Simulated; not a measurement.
# FeSi15C16, r2SCAN: a self-consistent calculation at fixed positions

Program: an electronic-structure code (development build), plane waves with its own PAW datasets. The cell is a crystal's, with a point defect. It was generated, and needn't be a real material.

## Input

Lengths are in Å, energies in eV and positions fractional. Keys for the starting density, mixing and convergence are left out.

```yaml
crystal:
  lattice:
    - [-4.32816238, 4.32816238, 4.32816238]
    - [4.32816238, -4.32816238, 4.32816238]
    - [4.32816238, 4.32816238, -4.32816238]
  atoms:
    - { symbol: Fe, position: [0.0, 0.0, 0.0], spin: 4.0 }
    - { symbol: Si, position: [0.0, 0.25, 0.75] }
    - { symbol: Si, position: [0.0, 0.5, 0.5] }
    - { symbol: Si, position: [0.0, 0.75, 0.25] }
    - { symbol: Si, position: [0.25, 0.0, 0.75] }
    - { symbol: Si, position: [0.25, 0.25, 0.5] }
    - { symbol: Si, position: [0.25, 0.5, 0.25] }
    - { symbol: Si, position: [0.25, 0.75, 0.0] }
    - { symbol: Si, position: [0.5, 0.0, 0.5] }
    - { symbol: Si, position: [0.5, 0.25, 0.25] }
    - { symbol: Si, position: [0.5, 0.5, 0.0] }
    - { symbol: Si, position: [0.5, 0.75, 0.75] }
    - { symbol: Si, position: [0.75, 0.0, 0.25] }
    - { symbol: Si, position: [0.75, 0.25, 0.0] }
    - { symbol: Si, position: [0.75, 0.5, 0.75] }
    - { symbol: Si, position: [0.75, 0.75, 0.5] }
    - { symbol: C, position: [0.258166543, 0.258166543, 0.258166543] }
    - { symbol: C, position: [0.25, 0.5, 0.0] }
    - { symbol: C, position: [0.25, 0.75, 0.75] }
    - { symbol: C, position: [0.25, 0.0, 0.5] }
    - { symbol: C, position: [0.5, 0.25, 0.0] }
    - { symbol: C, position: [0.5, 0.5, 0.75] }
    - { symbol: C, position: [0.5, 0.75, 0.5] }
    - { symbol: C, position: [0.5, 0.0, 0.25] }
    - { symbol: C, position: [0.75, 0.25, 0.75] }
    - { symbol: C, position: [0.75, 0.5, 0.5] }
    - { symbol: C, position: [0.75, 0.75, 0.25] }
    - { symbol: C, position: [0.741833457, 0.0, 0.0] }
    - { symbol: C, position: [0.0, 0.25, 0.5] }
    - { symbol: C, position: [0.0, 0.5, 0.25] }
    - { symbol: C, position: [0.0, 0.741833457, 0.0] }
    - { symbol: C, position: [0.0, 0.0, 0.741833457] }
kpoints:
  mp_grid: { grid: [3, 3, 3], shift: [0.5, 0.5, 0.5] }
magnetization:
  spin_polarized: true
scf:
  occupations: { method: fermi_dirac }
hamiltonian:
  pseudopotentials: { kind: paw }
  xc: r2scan
basis:
  ecutwfc: 500
```

## Result

- Free energy: -18104.2614 eV per cell, -565.7582 eV per atom (its zero depends on the PAW datasets)
- Energy extrapolated to zero smearing: -18104.1944 eV per cell
- Valence electrons: 140
- k-points at the start of the run: 4
- Spin: collinear
- Total spin moment of the cell: about 4.0 μB

Electrons near each atom are the smooth valence density's integral over a sphere (radii in Å: Fe 1.40, Si 1.40, C 1.06). The spheres may overlap, only waves up to 11 Å⁻¹ are summed, and the values aren't ionic charges. The spin moments are the program's own, from other spheres that don't overlap.

| Atom | Electrons | Spin moment, μB |
|---|---|---|
| Fe 1 | 16.32 | 2.90 |
| Si 2 | 4.64 | 0.01 |
| Si 3 | 4.62 | 0.00 |
| Si 4 | 4.64 | 0.01 |
| Si 5 | 4.64 | 0.01 |
| Si 6 | 4.64 | 0.01 |
| Si 7 | 4.64 | 0.01 |
| Si 8 | 4.64 | 0.01 |
| Si 9 | 4.62 | 0.00 |
| Si 10 | 4.64 | 0.01 |
| Si 11 | 4.62 | 0.00 |
| Si 12 | 4.64 | 0.01 |
| Si 13 | 4.64 | 0.01 |
| Si 14 | 4.64 | 0.01 |
| Si 15 | 4.64 | 0.01 |
| Si 16 | 4.64 | 0.01 |
| C 17 | 4.29 | 0.03 |
| C 18 | 4.32 | 0.00 |
| C 19 | 4.32 | 0.00 |
| C 20 | 4.32 | 0.00 |
| C 21 | 4.32 | 0.00 |
| C 22 | 4.32 | 0.00 |
| C 23 | 4.32 | 0.00 |
| C 24 | 4.32 | 0.00 |
| C 25 | 4.32 | 0.00 |
| C 26 | 4.32 | 0.00 |
| C 27 | 4.32 | 0.00 |
| C 28 | 4.29 | 0.03 |
| C 29 | 4.32 | 0.00 |
| C 30 | 4.32 | 0.00 |
| C 31 | 4.29 | 0.03 |
| C 32 | 4.29 | 0.03 |

Long-wave Fourier components of the smooth valence density, as its integral over the cell times exp(-iG·r), in electrons:

| h k l | d, Å | Re | Im |
|---|---|---|---|
| 0 0 1 | 6.121 | 11.2 | 0.00 |
| 0 1 0 | 6.121 | 11.2 | 0.00 |
| 0 1 -1 | 6.121 | 11.2 | 0.00 |
| 1 0 0 | 6.121 | 11.2 | 0.00 |
| 1 0 -1 | 6.121 | 11.2 | 0.00 |
| 1 -1 0 | 6.121 | 11.2 | 0.00 |
| 1 1 -1 | 4.328 | 10.5 | 0.00 |
| 1 -1 1 | 4.328 | 10.5 | 0.00 |
| 1 -1 -1 | 4.328 | 10.5 | 0.00 |
| 0 1 1 | 3.534 | 10.5 | 0.26 |
| 0 1 -2 | 3.534 | 10.5 | 0.26 |
| 1 0 1 | 3.534 | 10.5 | 0.26 |
| 1 0 -2 | 3.534 | 10.5 | 0.26 |
| 1 -2 0 | 3.534 | 10.5 | 0.26 |

This state isn't known to be the ground state.
